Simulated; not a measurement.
# KF3Co, PBE: a self-consistent calculation at fixed positions

Program: an electronic-structure code (development build), plane waves with its own PAW datasets. The cell is disordered. It was generated, and needn't be a real material.

## Input

Lengths are in Å, energies in eV and positions fractional. Keys for the starting density, mixing and convergence are left out.

```yaml
crystal:
  lattice:
    - [4.575503, 0.066111, 0.368064]
    - [-0.364721, 3.866601, -0.580714]
    - [0.326042, -0.86016, 4.26391]
  atoms:
    - { symbol: K, position: [0.249932, 0.715916, 0.050825] }
    - { symbol: F, position: [0.631964, 0.224455, 0.968108] }
    - { symbol: F, position: [0.103353, 0.058326, 0.680409] }
    - { symbol: F, position: [0.573494, 0.855529, 0.530227] }
    - { symbol: Co, position: [0.840541, 0.353307, 0.507549] }
kpoints:
  mp_grid: { grid: [4, 5, 5], shift: [0.0, 0.0, 0.5] }
magnetization:
  spin_polarized: false
scf:
  occupations: { method: fermi_dirac }
  lower_state_search: "off"
hamiltonian:
  pseudopotentials: { kind: paw }
  xc: pbe
basis:
  ecutwfc: 420
```

## Result

- Free energy: -9085.7612 eV per cell, -1817.1522 eV per atom (its zero depends on the PAW datasets)
- Energy extrapolated to zero smearing: -9085.5935 eV per cell
- Valence electrons: 47
- k-points at the start of the run: 51
- Spin: not polarised

Electrons near each atom are the smooth valence density's integral over a sphere (radii in Å: K 1.40, F 0.96, Co 1.39). The spheres may overlap, only waves up to 11 Å⁻¹ are summed, and the values aren't ionic charges.

| Atom | Electrons |
|---|---|
| K 1 | 7.92 |
| F 2 | 6.61 |
| F 3 | 6.64 |
| F 4 | 6.61 |
| Co 5 | 15.78 |

Long-wave Fourier components of the smooth valence density, as its integral over the cell times exp(-iG·r), in electrons:

| h k l | d, Å | Re | Im |
|---|---|---|---|
| 1 0 0 | 4.535 | 2.82 | 9.17 |
| 0 0 1 | 4.060 | -10.6 | 6.68 |
| 0 1 0 | 3.682 | 0.83 | -8.34 |
| 0 1 -1 | 3.346 | -2.51 | 0.62 |
| 1 0 1 | 3.236 | -8.01 | -10.1 |
| 1 -1 0 | 2.918 | -17.4 | 0.88 |
| 1 -1 1 | 2.897 | 3.42 | -0.93 |
| 1 0 -1 | 2.850 | -6.92 | -14.5 |
| 1 1 0 | 2.802 | 10.1 | -13.0 |
| 1 1 -1 | 2.526 | 2.01 | 18.2 |
| 0 1 1 | 2.360 | 5.19 | 9.38 |
| 2 0 0 | 2.268 | -4.59 | -2.76 |
| 1 1 1 | 2.135 | 8.60 | 17.8 |
| 0 1 -2 | 2.103 | -8.90 | -2.66 |

This state isn't known to be the ground state.
